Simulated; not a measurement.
# HfSnNi, PBE0: a self-consistent calculation at fixed positions

Program: an electronic-structure code (development build), plane waves with its own PAW datasets. The cell is strained, with displaced atoms. It was generated, and needn't be a real material.

## Input

Lengths are in Å, energies in eV and positions fractional. Keys for the starting density, mixing and convergence are left out.

```yaml
crystal:
  lattice:
    - [-0.031773, 2.982353, 3.005121]
    - [3.037186, -0.027422, 3.00077]
    - [3.054321, 2.995137, -0.044557]
  atoms:
    - { symbol: Hf, position: [0.23771, 0.271511, 0.253325], spin: 0.0 }
    - { symbol: Sn, position: [0.969771, 0.09193, 0.928056], spin: 0.0 }
    - { symbol: Ni, position: [0.520925, 0.473538, 0.496916], spin: 2.0 }
kpoints:
  mp_grid: { grid: [5, 5, 5], shift: [0, 0, 0] }
magnetization:
  spin_polarized: true
scf:
  occupations: { method: fermi_dirac }
hamiltonian:
  pseudopotentials: { kind: paw }
  xc: pbe0
basis:
  ecutwfc: 420
```

## Result

- Free energy: -27582.4374 eV per cell, -9194.1458 eV per atom (its zero depends on the PAW datasets)
- Energy extrapolated to zero smearing: -27582.4319 eV per cell
- Valence electrons: 58
- k-points at the start of the run: 63
- Spin: collinear, with every site's spin moment under 0.01 μB

Electrons near each atom are the smooth valence density's integral over a sphere (radii in Å: Hf 1.40, Sn 1.40, Ni 1.38). The spheres may overlap, only waves up to 11 Å⁻¹ are summed, and the values aren't ionic charges.

| Atom | Electrons |
|---|---|
| Hf 1 | 24.40 |
| Sn 2 | 12.79 |
| Ni 3 | 17.86 |

Long-wave Fourier components of the smooth valence density, as the integral over the cell of the density times exp(-iG·r), in electrons:

| h k l | d, Å | Re | Im |
|---|---|---|---|
| 0 0 1 | 3.527 | -6.77 | -15.3 |
| 1 0 0 | 3.506 | -3.97 | -15.3 |
| 0 1 0 | 3.501 | -9.25 | -26.3 |
| 1 1 1 | 3.458 | -3.91 | 18.6 |
| 0 1 1 | 3.061 | 4.41 | 4.28 |
| 1 1 0 | 3.025 | 3.89 | -1.62 |
| 1 0 1 | 3.002 | 2.77 | 2.38 |
| 1 0 -1 | 2.169 | 29.8 | -1.89 |
| 1 -1 0 | 2.149 | 27.7 | 3.49 |
| 0 1 -1 | 2.145 | 27.0 | -4.77 |
| 1 1 2 | 2.138 | 28.9 | 2.32 |
| 1 2 1 | 2.135 | 28.6 | -3.16 |
| 2 1 1 | 2.117 | 29.3 | 0.54 |
| 1 -1 -1 | 1.849 | -7.45 | 15.1 |

This state isn't known to be the ground state.
